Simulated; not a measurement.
# As2Zr2Be2, PBE with spin-orbit coupling: a self-consistent calculation at fixed positions

Program: an electronic-structure code (development build), plane waves with its own PAW datasets. The cell is a known structure type with other elements put in, at an estimated volume, with no exact symmetry. It was generated, and needn't be a real material.

## Input

Lengths are in Å, energies in eV and positions fractional. Keys for the starting density, mixing and convergence are left out.

```yaml
crystal:
  lattice:
    - [3.89463092, -0.01172096, -0.01687743]
    - [-0.01172096, 3.9073411, -0.02477617]
    - [-0.02799709, -0.04109916, 6.49801025]
  atoms:
    - { symbol: As, position: [0.995453, 0.499056, 0.775372] }
    - { symbol: As, position: [0.480981, 0.002754, 0.213106] }
    - { symbol: Zr, position: [0.978506, 0.506581, 0.358102] }
    - { symbol: Zr, position: [0.50024, 0.002872, 0.64061] }
    - { symbol: Be, position: [0.996956, 0.994474, 0.008525] }
    - { symbol: Be, position: [0.491262, 0.495433, 0.00281] }
kpoints:
  mp_grid: { grid: [5, 5, 3], shift: [0.0, 0.5, 0.0] }
magnetization:
  noncollinear: true
  spin_orbit: true
scf:
  occupations: { method: cold, width: 0.0259 }
hamiltonian:
  pseudopotentials: { kind: paw_fr }
  xc: pbe
basis:
  ecutwfc: 420
```

## Result

- Free energy: -18269.4928 eV per cell, -3044.9155 eV per atom (its zero depends on the PAW datasets)
- Energy extrapolated to zero smearing: -18269.4927 eV per cell
- Valence electrons: 58
- k-points at the start of the run: 38
- Spin: spinor wavefunctions, with every site's spin moment under 0.01 μB

Electrons near each atom are the smooth valence density's integral over a sphere (radii in Å: As 1.40, Zr 1.40, Be 1.31). The spheres may overlap, only waves up to 11 Å⁻¹ are summed, and the values aren't ionic charges.

| Atom | Electrons |
|---|---|
| As 1 | 14.31 |
| As 2 | 14.36 |
| Zr 3 | 10.05 |
| Zr 4 | 10.03 |
| Be 5 | 1.90 |
| Be 6 | 1.89 |

Long-wave Fourier components of the smooth valence density, as its integral over the cell times exp(-iG·r), in electrons:

| h k l | d, Å | Re | Im |
|---|---|---|---|
| 0 0 1 | 6.497 | -4.47 | 0.03 |
| 0 1 0 | 3.907 | 0.00 | -0.09 |
| 1 0 0 | 3.894 | 0.02 | -0.03 |
| 0 1 -1 | 3.367 | 0.53 | 10.6 |
| 1 0 -1 | 3.353 | 0.19 | -11.6 |
| 0 1 1 | 3.330 | 0.92 | -10.9 |
| 1 0 1 | 3.328 | -1.53 | 9.83 |
| 0 0 2 | 3.249 | -20.6 | -1.54 |
| 1 -1 0 | 2.767 | -28.7 | -2.56 |
| 1 1 0 | 2.750 | -28.6 | -1.63 |
| 1 -1 1 | 2.548 | 1.50 | -0.01 |
| 1 1 -1 | 2.546 | 4.12 | 0.18 |
| 1 -1 -1 | 2.543 | 4.64 | 0.51 |
| 1 1 1 | 2.519 | 1.99 | -0.18 |

This state isn't known to be the ground state.
